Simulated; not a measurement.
# Cs2MoCl5Ru, HSE06: a self-consistent calculation at fixed positions

Program: an electronic-structure code (development build), plane waves with its own PAW datasets. The cell is a crystal's, with a point defect. It was generated, and needn't be a real material.

## Input

Lengths are in Å, energies in eV and positions fractional. Keys for the starting density, mixing and convergence are left out.

```yaml
crystal:
  lattice:
    - [0.073615, 5.095155, 5.236681]
    - [5.199427, 0.080707, 5.229589]
    - [5.2067, 5.095336, 0.073434]
  atoms:
    - { symbol: Cs, position: [0.262154, 0.261498, 0.236933] }
    - { symbol: Cs, position: [0.722851, 0.772651, 0.736877] }
    - { symbol: Mo, position: [0.984558, 0.015109, 0.002044] }
    - { symbol: Cl, position: [0.226612, 0.780942, 0.23753] }
    - { symbol: Cl, position: [0.22842, 0.784723, 0.753763] }
    - { symbol: Ru, position: [0.753438, 0.253228, 0.752879] }
    - { symbol: Cl, position: [0.778171, 0.239618, 0.226907] }
    - { symbol: Cl, position: [0.226074, 0.244332, 0.768137] }
    - { symbol: Cl, position: [0.782275, 0.764966, 0.230833] }
kpoints:
  mp_grid: { grid: [2, 2, 2], shift: [0, 0, 0] }
magnetization:
  spin_polarized: false
scf:
  occupations: { method: fermi_dirac }
hamiltonian:
  pseudopotentials: { kind: paw }
  xc: hse06
total_charge: -2
basis:
  ecutwfc: 420
```

## Result

The hybrid ran on the mesh above. Its free energy and density were then corrected to a 3×3×3 mesh, by adding the change that a PBE run showed between the two meshes.

- Free energy: -27584.7277 eV per cell, -3064.9697 eV per atom (its zero depends on the PAW datasets)
- Valence electrons: 85
- k-points at the start of the run: 8
- Spin: not polarised

Electrons near each atom are the smooth valence density's integral over a sphere (radii in Å: Cs 1.40, Mo 1.40, Cl 1.28, Ru 1.40). The spheres may overlap, only waves up to 11 Å⁻¹ are summed, and the values aren't ionic charges.

| Atom | Electrons |
|---|---|
| Cs 1 | 6.73 |
| Cs 2 | 6.74 |
| Mo 3 | 12.93 |
| Cl 4 | 6.34 |
| Cl 5 | 6.31 |
| Ru 6 | 15.06 |
| Cl 7 | 6.37 |
| Cl 8 | 6.32 |
| Cl 9 | 6.36 |

Long-wave Fourier components of the smooth valence density, as its integral over the cell times exp(-iG·r), in electrons:

| h k l | d, Å | Re | Im |
|---|---|---|---|
| 1 1 1 | 6.021 | 16.4 | 7.93 |
| 0 0 1 | 5.908 | 14.9 | 8.10 |
| 1 0 0 | 5.907 | 15.3 | 9.16 |
| 0 1 0 | 5.895 | 15.5 | -9.56 |
| 1 1 0 | 5.196 | 18.8 | -0.57 |
| 0 1 1 | 5.165 | 18.6 | -2.22 |
| 1 0 1 | 5.054 | 3.01 | -0.84 |
| 1 2 1 | 3.687 | 15.6 | -1.62 |
| 2 1 1 | 3.651 | 1.79 | 1.92 |
| 1 1 2 | 3.641 | 1.62 | 0.67 |
| 1 0 -1 | 3.640 | 15.7 | 1.99 |
| 0 1 -1 | 3.595 | 1.46 | -2.24 |
| 1 -1 0 | 3.584 | 1.62 | 1.31 |
| 2 2 1 | 3.153 | 5.71 | 6.47 |

This state isn't known to be the ground state.
